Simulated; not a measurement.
# Ir6Sn5Si2, PBEsol: a self-consistent calculation at fixed positions

Program: an electronic-structure code (development build), plane waves with its own PAW datasets. The cell is a known structure type with other elements put in, at an estimated volume. It was generated, and needn't be a real material.

## Input

Lengths are in Å, energies in eV and positions fractional. Keys for the starting density, mixing and convergence are left out.

```yaml
crystal:
  lattice:
    - [6.736757, 0.0, 0.0]
    - [-3.368379, 5.834205, 0.0]
    - [0.0, 0.0, 5.71669]
  atoms:
    - { symbol: Ir, position: [0.2551, 0.0, 0.2545] }
    - { symbol: Ir, position: [0.7449, 0.7449, 0.7455] }
    - { symbol: Ir, position: [0.0, 0.2551, 0.2545] }
    - { symbol: Ir, position: [0.2551, 0.0, 0.7455] }
    - { symbol: Ir, position: [0.7449, 0.7449, 0.2545] }
    - { symbol: Ir, position: [0.0, 0.2551, 0.7455] }
    - { symbol: Sn, position: [0.3333, 0.6667, 0.5] }
    - { symbol: Sn, position: [0.6667, 0.3333, 0.5] }
    - { symbol: Sn, position: [0.0, 0.5968, 0.0] }
    - { symbol: Sn, position: [0.5968, 0.0, 0.0] }
    - { symbol: Sn, position: [0.4032, 0.4032, 0.0] }
    - { symbol: Si, position: [0.0, 0.0, 0.0] }
    - { symbol: Si, position: [0.0, 0.0, 0.5] }
kpoints:
  mp_grid: { grid: [3, 3, 3], shift: [0.0, 0.0, 0.0] }
magnetization:
  spin_polarized: false
scf:
  occupations: { method: gaussian, width: 0.0347 }
  lower_state_search: "off"
hamiltonian:
  pseudopotentials: { kind: paw }
  xc: pbesol
basis:
  ecutwfc: 420
```

## Result

- Free energy: -101787.9212 eV per cell, -7829.8401 eV per atom (its zero depends on the PAW datasets)
- Energy extrapolated to zero smearing: -101787.9192 eV per cell
- Valence electrons: 180
- k-points at the start of the run: 8
- Spin: not polarised

Electrons near each atom are the smooth valence density's integral over a sphere (radii in Å: Ir 1.40, Sn 1.40, Si 1.40). The spheres may overlap, only waves up to 11 Å⁻¹ are summed, and the values aren't ionic charges.

| Atom | Electrons |
|---|---|
| Ir 1 | 16.40 |
| Ir 2 | 16.40 |
| Ir 3 | 16.40 |
| Ir 4 | 16.40 |
| Ir 5 | 16.40 |
| Ir 6 | 16.40 |
| Sn 7 | 12.21 |
| Sn 8 | 12.21 |
| Sn 9 | 12.41 |
| Sn 10 | 12.41 |
| Sn 11 | 12.41 |
| Si 12 | 5.57 |
| Si 13 | 5.60 |

Long-wave Fourier components of the smooth valence density, as its integral over the cell times exp(-iG·r), in electrons:

| h k l | d, Å | Re | Im |
|---|---|---|---|
| 0 1 0 | 5.834 | 13.8 | 0.00 |
| 1 0 0 | 5.834 | 13.8 | 0.00 |
| 1 -1 0 | 5.834 | 13.8 | 0.00 |
| 0 0 1 | 5.717 | 9.13 | 0.00 |
| 0 1 1 | 4.083 | 2.99 | 0.00 |
| 0 1 -1 | 4.083 | 2.99 | 0.00 |
| 1 0 1 | 4.083 | 2.99 | 0.00 |
| 1 0 -1 | 4.083 | 2.99 | 0.00 |
| 1 -1 1 | 4.083 | 3.00 | 0.00 |
| 1 -1 -1 | 4.083 | 3.00 | 0.00 |
| 1 1 0 | 3.368 | -14.3 | -27.0 |
| 1 -2 0 | 3.368 | -14.3 | -27.0 |
| 2 -1 0 | 3.368 | -14.3 | 27.0 |
| 0 2 0 | 2.917 | -11.8 | 0.00 |

This state isn't known to be the ground state.
